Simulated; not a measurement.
# H2Fe2S4, PBE: a self-consistent calculation at fixed positions

Program: an electronic-structure code (development build), plane waves with its own PAW datasets. The cell is a known structure type with other elements put in, then strained and with its atoms displaced. It was generated, and needn't be a real material.

## Input

Lengths are in Å, energies in eV and positions fractional. Keys for the starting density, mixing and convergence are left out.

```yaml
crystal:
  lattice:
    - [-0.033258, 4.733603, 0.078586]
    - [5.160042, -2.40331, -0.026675]
    - [2.386275, 2.259546, -5.535621]
  atoms:
    - { symbol: H, position: [0.034906, 0.708319, 0.630869] }
    - { symbol: H, position: [0.992275, 0.288486, 0.357857] }
    - { symbol: Fe, position: [0.268109, 0.020228, 0.995022] }
    - { symbol: Fe, position: [0.732226, 0.985533, 0.009807] }
    - { symbol: S, position: [0.268669, 0.231968, 0.690761] }
    - { symbol: S, position: [0.764792, 0.789658, 0.28213] }
    - { symbol: S, position: [0.433764, 0.738616, 0.909486] }
    - { symbol: S, position: [0.594266, 0.260481, 0.106031] }
kpoints:
  mp_grid: { grid: [5, 4, 3], shift: [0.5, 0.5, 0.0] }
magnetization:
  spin_polarized: false
scf:
  occupations: { method: fermi_dirac }
  lower_state_search: "off"
hamiltonian:
  pseudopotentials: { kind: paw }
  xc: pbe
basis:
  ecutwfc: 420
```

## Result

- Free energy: -12596.5953 eV per cell, -1574.5744 eV per atom (its zero depends on the PAW datasets)
- Energy extrapolated to zero smearing: -12596.4685 eV per cell
- Valence electrons: 58
- k-points at the start of the run: 30
- Spin: not polarised

Electrons near each atom are the smooth valence density's integral over a sphere (radii in Å: H 0.66, Fe 1.40, S 1.32). The spheres may overlap, only waves up to 11 Å⁻¹ are summed, and the values aren't ionic charges.

| Atom | Electrons |
|---|---|
| H 1 | 0.45 |
| H 2 | 0.45 |
| Fe 3 | 16.95 |
| Fe 4 | 17.26 |
| S 5 | 5.28 |
| S 6 | 5.56 |
| S 7 | 5.60 |
| S 8 | 5.51 |

Long-wave Fourier components of the smooth valence density, as its integral over the cell times exp(-iG·r), in electrons:

| h k l | d, Å | Re | Im |
|---|---|---|---|
| 0 0 1 | 5.579 | 32.4 | -1.05 |
| 0 1 0 | 4.728 | 27.9 | -0.61 |
| 0 1 1 | 4.611 | 28.5 | -0.59 |
| 1 -1 0 | 4.257 | 3.63 | 0.07 |
| 1 0 1 | 4.164 | 1.39 | 0.41 |
| 1 0 0 | 3.777 | -7.50 | 0.41 |
| 1 -1 1 | 3.712 | -3.97 | 0.73 |
| 1 -1 -1 | 3.130 | -3.29 | 0.32 |
| 0 1 -1 | 3.062 | 21.5 | 0.90 |
| 1 0 2 | 3.022 | -2.71 | -0.29 |
| 0 1 2 | 2.967 | 15.8 | -0.92 |
| 0 0 2 | 2.789 | 19.4 | -1.52 |
| 1 -2 0 | 2.776 | 7.14 | -0.18 |
| 1 1 1 | 2.750 | 1.31 | -0.51 |

This state isn't known to be the ground state.
